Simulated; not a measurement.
# ClAg, PBE: a self-consistent calculation at fixed positions

Program: an electronic-structure code (development build), plane waves with its own PAW datasets. The cell is a known structure type with other elements put in, at an estimated volume. It was generated, and needn't be a real material.

## Input

Lengths are in Å, energies in eV and positions fractional. Keys for the starting density, mixing and convergence are left out.

```yaml
crystal:
  lattice:
    - [0.0, 2.751528, 2.751528]
    - [2.751528, 0.0, 2.751528]
    - [2.751528, 2.751528, 0.0]
  atoms:
    - { symbol: Cl, position: [0.5, 0.5, 0.5] }
    - { symbol: Ag, position: [0.0, 0.0, 0.0] }
kpoints:
  mp_grid: { grid: [6, 6, 6], shift: [0.0, 0.0, 0.0] }
magnetization:
  spin_polarized: false
scf:
  occupations: { method: fermi_dirac }
  lower_state_search: "off"
hamiltonian:
  pseudopotentials: { kind: paw }
  xc: pbe
basis:
  ecutwfc: 420
```

## Result

- Free energy: -8670.8770 eV per cell, -4335.4385 eV per atom (its zero depends on the PAW datasets)
- Energy extrapolated to zero smearing: -8670.8767 eV per cell
- Valence electrons: 26
- k-points at the start of the run: 16
- Spin: not polarised

Electrons near each atom are the smooth valence density's integral over a sphere (radii in Å: Cl 1.28, Ag 1.40). The spheres may overlap, only waves up to 11 Å⁻¹ are summed, and the values aren't ionic charges.

| Atom | Electrons |
|---|---|
| Cl 1 | 6.21 |
| Ag 2 | 17.88 |

Long-wave Fourier components of the smooth valence density, as its integral over the cell times exp(-iG·r), in electrons:

| h k l | d, Å | Re | Im |
|---|---|---|---|
| 0 1 0 | 3.177 | 9.39 | 0.00 |
| 1 0 0 | 3.177 | 9.39 | 0.00 |
| 1 1 1 | 3.177 | 9.39 | 0.00 |
| 0 0 1 | 3.177 | 9.39 | 0.00 |
| 0 1 1 | 2.752 | 14.9 | 0.00 |
| 1 0 1 | 2.752 | 14.9 | 0.00 |
| 1 1 0 | 2.752 | 14.9 | 0.00 |
| 1 2 1 | 1.946 | 9.39 | 0.00 |
| 2 1 1 | 1.946 | 9.39 | 0.00 |
| 0 1 -1 | 1.946 | 9.39 | 0.00 |
| 1 0 -1 | 1.946 | 9.39 | 0.00 |
| 1 1 2 | 1.946 | 9.39 | 0.00 |
| 1 -1 0 | 1.946 | 9.39 | 0.00 |
| 1 2 2 | 1.659 | 5.72 | 0.00 |

This state isn't known to be the ground state.
